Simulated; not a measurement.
# Br8PdGa2, BLYP: a self-consistent calculation at fixed positions

Program: an electronic-structure code (development build), plane waves with its own PAW datasets. The cell is strained, with displaced atoms. It was generated, and needn't be a real material.

## Input

Lengths are in Å, energies in eV and positions fractional. Keys for the starting density, mixing and convergence are left out.

```yaml
crystal:
  lattice:
    - [6.176786, 4.097932, 0.051598]
    - [6.209779, -4.149693, -0.011476]
    - [0.526962, -0.058475, -7.907106]
  atoms:
    - { symbol: Br, position: [0.325791, 0.917054, 0.861127] }
    - { symbol: Br, position: [0.122501, 0.676644, 0.147939] }
    - { symbol: Br, position: [0.667476, 0.076131, 0.181749] }
    - { symbol: Br, position: [0.916409, 0.310538, 0.856792] }
    - { symbol: Br, position: [0.405337, 0.356601, 0.700646] }
    - { symbol: Br, position: [0.649566, 0.585986, 0.312216] }
    - { symbol: Pd, position: [0.963308, 0.006115, 0.001155] }
    - { symbol: Br, position: [0.172049, 0.17992, 0.33811] }
    - { symbol: Br, position: [0.833818, 0.827027, 0.617113] }
    - { symbol: Ga, position: [0.199797, 0.225409, 0.659983] }
    - { symbol: Ga, position: [0.822823, 0.794898, 0.338191] }
kpoints:
  mp_grid: { grid: [3, 3, 3], shift: [0.5, 0.0, 0.5] }
magnetization:
  spin_polarized: false
scf:
  occupations: { method: fermi_dirac, width: 0.1336 }
  lower_state_search: "off"
hamiltonian:
  pseudopotentials: { kind: paw }
  xc: blyp
basis:
  ecutwfc: 420
```

## Result

- Free energy: -36938.2458 eV per cell, -3358.0223 eV per atom (its zero depends on the PAW datasets)
- Energy extrapolated to zero smearing: -36938.2178 eV per cell
- Valence electrons: 100
- k-points at the start of the run: 14
- Spin: not polarised

Electrons near each atom are the smooth valence density's integral over a sphere (radii in Å: Br 1.40, Pd 1.40, Ga 1.40). The spheres may overlap, only waves up to 11 Å⁻¹ are summed, and the values aren't ionic charges.

| Atom | Electrons |
|---|---|
| Br 1 | 5.99 |
| Br 2 | 6.04 |
| Br 3 | 6.14 |
| Br 4 | 6.12 |
| Br 5 | 6.17 |
| Br 6 | 6.04 |
| Pd 7 | 17.21 |
| Br 8 | 5.96 |
| Br 9 | 6.11 |
| Ga 10 | 12.06 |
| Ga 11 | 12.23 |

Long-wave Fourier components of the smooth valence density, as its integral over the cell times exp(-iG·r), in electrons:

| h k l | d, Å | Re | Im |
|---|---|---|---|
| 0 0 1 | 7.908 | 5.76 | -2.21 |
| 0 1 0 | 6.883 | 23.4 | -2.55 |
| 1 0 0 | 6.838 | 25.7 | 3.19 |
| 1 1 0 | 6.181 | -6.01 | 5.49 |
| 0 1 1 | 5.319 | 35.8 | -1.45 |
| 1 0 1 | 5.231 | 32.1 | -1.36 |
| 1 0 -1 | 5.115 | -7.62 | 2.55 |
| 0 1 -1 | 5.074 | -6.13 | 0.25 |
| 1 1 1 | 5.026 | 39.5 | -1.39 |
| 1 1 -1 | 4.727 | 17.9 | 0.68 |
| 1 -1 0 | 4.123 | 36.0 | 1.81 |
| 0 0 2 | 3.954 | -8.49 | 0.86 |
| 1 2 0 | 3.697 | -7.87 | 6.90 |
| 1 -1 -1 | 3.679 | -10.2 | 4.40 |

This state isn't known to be the ground state.
